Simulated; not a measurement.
# NaBr6YCs2, PBE: a self-consistent calculation at fixed positions

Program: an electronic-structure code (development build), plane waves with its own PAW datasets. The cell is strained, with displaced atoms. It was generated, and needn't be a real material.

## Input

Lengths are in Å, energies in eV and positions fractional. Keys for the starting density, mixing and convergence are left out.

```yaml
crystal:
  lattice:
    - [-0.015071, 5.617174, 5.700246]
    - [5.604551, 0.013328, 5.671847]
    - [5.617432, 5.601657, 0.000446]
  atoms:
    - { symbol: Na, position: [0.484369, 0.524733, 0.528616] }
    - { symbol: Br, position: [0.774122, 0.215589, 0.270537] }
    - { symbol: Br, position: [0.238134, 0.759673, 0.224641] }
    - { symbol: Br, position: [0.23876, 0.781284, 0.725304] }
    - { symbol: Br, position: [0.696273, 0.279107, 0.761216] }
    - { symbol: Br, position: [0.224484, 0.230325, 0.814839] }
    - { symbol: Br, position: [0.728425, 0.783498, 0.275577] }
    - { symbol: "Y", position: [0.98572, 0.039636, 0.976543] }
    - { symbol: Cs, position: [0.221108, 0.299116, 0.240748] }
    - { symbol: Cs, position: [0.769149, 0.733307, 0.75455] }
kpoints:
  mp_grid: { grid: [3, 3, 3], shift: [0.5, 0.0, 0.5] }
magnetization:
  spin_polarized: false
scf:
  occupations: { method: methfessel_paxton, width: 0.0312 }
  lower_state_search: "off"
hamiltonian:
  pseudopotentials: { kind: paw }
  xc: pbe
basis:
  ecutwfc: 420
```

## Result

- Free energy: -33393.2897 eV per cell, -3339.3290 eV per atom (its zero depends on the PAW datasets)
- Energy extrapolated to zero smearing: -33393.2897 eV per cell
- Valence electrons: 80
- k-points at the start of the run: 14
- Spin: not polarised

Electrons near each atom are the smooth valence density's integral over a sphere (radii in Å: Na 1.40, Br 1.40, Y 1.40, Cs 1.40). The spheres may overlap, only waves up to 11 Å⁻¹ are summed, and the values aren't ionic charges.

| Atom | Electrons |
|---|---|
| Na 1 | 8.39 |
| Br 2 | 6.13 |
| Br 3 | 6.12 |
| Br 4 | 6.14 |
| Br 5 | 6.14 |
| Br 6 | 6.20 |
| Br 7 | 6.11 |
| Y 8 | 8.89 |
| Cs 9 | 6.68 |
| Cs 10 | 6.67 |

Long-wave Fourier components of the smooth valence density, as its integral over the cell times exp(-iG·r), in electrons:

| h k l | d, Å | Re | Im |
|---|---|---|---|
| 1 0 0 | 6.530 | 2.74 | -0.25 |
| 1 1 1 | 6.507 | 1.78 | 1.79 |
| 0 0 1 | 6.506 | 2.44 | 2.23 |
| 0 1 0 | 6.486 | 1.47 | -0.48 |
| 1 1 0 | 5.686 | 15.0 | -1.46 |
| 0 1 1 | 5.619 | 13.8 | -7.08 |
| 1 0 1 | 5.603 | 14.6 | -3.82 |
| 1 0 -1 | 4.006 | 14.9 | -0.03 |
| 2 1 1 | 4.001 | 14.9 | -3.89 |
| 1 2 1 | 3.987 | 14.0 | -4.03 |
| 0 1 -1 | 3.981 | 14.0 | -4.06 |
| 1 -1 0 | 3.968 | 14.1 | 4.51 |
| 1 1 2 | 3.966 | 13.4 | -7.75 |
| 2 1 0 | 3.430 | -4.35 | -1.48 |

This state isn't known to be the ground state.
